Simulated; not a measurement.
# DyBrBi2O3F, r2SCAN: a self-consistent calculation at fixed positions

Program: an electronic-structure code (development build), plane waves with its own PAW datasets. The cell is a crystal's, with a point defect. It was generated, and needn't be a real material.

## Input

Lengths are in Å, energies in eV and positions fractional. Keys for the starting density, mixing and convergence are left out.

```yaml
crystal:
  lattice:
    - [3.716196, 0.027524, 0.02699]
    - [0.027524, 3.840681, -0.015342]
    - [0.063732, -0.036227, 9.11507]
  atoms:
    - { symbol: Dy, position: [0.963851, 0.97398, 0.997151] }
    - { symbol: Br, position: [0.99477, 0.966482, 0.505316] }
    - { symbol: Bi, position: [0.514552, 0.476399, 0.740406] }
    - { symbol: Bi, position: [0.501578, 0.503484, 0.273262] }
    - { symbol: O, position: [0.502858, 0.003114, 0.859876] }
    - { symbol: O, position: [0.003131, 0.48194, 0.828424] }
    - { symbol: F, position: [0.458579, 0.984209, 0.145686] }
    - { symbol: O, position: [0.998223, 0.476867, 0.154358] }
kpoints:
  mp_grid: { grid: [5, 5, 2], shift: [0.5, 0.5, 0.5] }
magnetization:
  spin_polarized: false
scf:
  occupations: { method: fermi_dirac, width: 0.0118 }
  lower_state_search: standard
hamiltonian:
  pseudopotentials: { kind: paw }
  xc: r2scan
basis:
  ecutwfc: 500
```

## Result

- Free energy: -40748.1090 eV per cell, -5093.5136 eV per atom (its zero depends on the PAW datasets)
- Energy extrapolated to zero smearing: -40748.1042 eV per cell
- Valence electrons: 82
- k-points at the start of the run: 25
- Spin: not polarised

Electrons near each atom are the smooth valence density's integral over a sphere (radii in Å: Dy 1.40, Br 1.40, Bi 1.40, O 0.95, F 0.96). The spheres may overlap, only waves up to 11 Å⁻¹ are summed, and the values aren't ionic charges.

| Atom | Electrons |
|---|---|
| Dy 1 | 18.07 |
| Br 2 | 6.12 |
| Bi 3 | 13.07 |
| Bi 4 | 12.81 |
| O 5 | 5.83 |
| O 6 | 5.88 |
| F 7 | 6.83 |
| O 8 | 5.77 |

Long-wave Fourier components of the smooth valence density, as its integral over the cell times exp(-iG·r), in electrons:

| h k l | d, Å | Re | Im |
|---|---|---|---|
| 0 0 1 | 9.114 | 23.4 | 0.18 |
| 0 0 2 | 4.557 | -7.93 | 0.77 |
| 0 1 0 | 3.840 | 0.18 | 1.21 |
| 1 0 0 | 3.716 | -1.52 | 2.85 |
| 0 1 -1 | 3.549 | 11.9 | 1.90 |
| 0 1 1 | 3.529 | 15.7 | 0.45 |
| 1 0 1 | 3.458 | 8.55 | 3.33 |
| 1 0 -1 | 3.424 | 12.3 | 0.83 |
| 0 0 3 | 3.038 | -3.37 | -1.08 |
| 0 1 -2 | 2.948 | 31.7 | 5.29 |
| 0 1 2 | 2.925 | 31.9 | 2.65 |
| 1 0 2 | 2.900 | 26.3 | 1.74 |
| 1 0 -2 | 2.860 | 28.5 | 3.23 |
| 1 1 0 | 2.690 | 9.52 | 2.48 |

This state isn't known to be the ground state.
